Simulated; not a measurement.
# Bi2ErIO4, r2SCAN: a self-consistent calculation at fixed positions

Program: an electronic-structure code (development build), plane waves with its own PAW datasets. The cell is a known structure type with other elements put in, at an estimated volume. It was generated, and needn't be a real material.

## Input

Lengths are in Å, energies in eV and positions fractional. Keys for the starting density, mixing and convergence are left out.

```yaml
crystal:
  lattice:
    - [3.91806, 0.0, 0.0]
    - [0.0, 3.91806, 0.0]
    - [0.0, 0.0, 9.601896]
  atoms:
    - { symbol: Bi, position: [0.5, 0.5, 0.7414] }
    - { symbol: Bi, position: [0.5, 0.5, 0.2586] }
    - { symbol: Er, position: [0.0, 0.0, 0.0], spin: 3.0 }
    - { symbol: I, position: [0.0, 0.0, 0.5] }
    - { symbol: O, position: [0.5, 0.0, 0.858] }
    - { symbol: O, position: [0.0, 0.5, 0.858] }
    - { symbol: O, position: [0.5, 0.0, 0.142] }
    - { symbol: O, position: [0.0, 0.5, 0.142] }
kpoints:
  mp_grid: { grid: [5, 5, 2], shift: [0.0, 0.0, 0.0] }
magnetization:
  spin_polarized: true
scf:
  occupations: { method: fermi_dirac }
hamiltonian:
  pseudopotentials: { kind: paw }
  xc: r2scan
basis:
  ecutwfc: 500
```

## Result

- Free energy: -46730.2223 eV per cell, -5841.2778 eV per atom (its zero depends on the PAW datasets)
- Energy extrapolated to zero smearing: -46730.2223 eV per cell
- Valence electrons: 93
- k-points at the start of the run: 26 (the crystal's symmetry wasn't imposed)
- Spin: collinear
- Total spin moment of the cell: about 3.0 μB

Electrons near each atom are the smooth valence density's integral over a sphere (radii in Å: Bi 1.40, Er 1.40, I 1.40, O 0.95). The spheres may overlap, only waves up to 11 Å⁻¹ are summed, and the values aren't ionic charges. The spin moments are the program's own, from other spheres that don't overlap.

| Atom | Electrons | Spin moment, μB |
|---|---|---|
| Bi 1 | 12.67 | 0.00 |
| Bi 2 | 12.67 | 0.00 |
| Er 3 | 19.81 | 2.96 |
| I 4 | 15.15 | 0.00 |
| O 5 | 5.72 | 0.00 |
| O 6 | 5.71 | 0.01 |
| O 7 | 5.72 | 0.00 |
| O 8 | 5.71 | 0.01 |

Long-wave Fourier components of the smooth valence density, as its integral over the cell times exp(-iG·r), in electrons:

| h k l | d, Å | Re | Im |
|---|---|---|---|
| 0 0 1 | 9.602 | 18.0 | 0.00 |
| 0 0 2 | 4.801 | 4.88 | 0.00 |
| 0 1 0 | 3.918 | 9.35 | 0.00 |
| 1 0 0 | 3.918 | 9.35 | 0.00 |
| 0 1 1 | 3.628 | 5.45 | 0.00 |
| 0 1 -1 | 3.628 | 5.45 | 0.00 |
| 1 0 1 | 3.628 | 5.45 | 0.00 |
| 1 0 -1 | 3.628 | 5.45 | 0.00 |
| 0 0 3 | 3.201 | -9.86 | 0.00 |
| 0 1 2 | 3.035 | 40.5 | 0.00 |
| 0 1 -2 | 3.035 | 40.5 | 0.00 |
| 1 0 2 | 3.035 | 40.5 | 0.00 |
| 1 0 -2 | 3.035 | 40.5 | 0.00 |
| 1 1 0 | 2.771 | 20.1 | 0.00 |

This state isn't known to be the ground state. An open f shell has many self-consistent states, and a run often ends in a higher one.
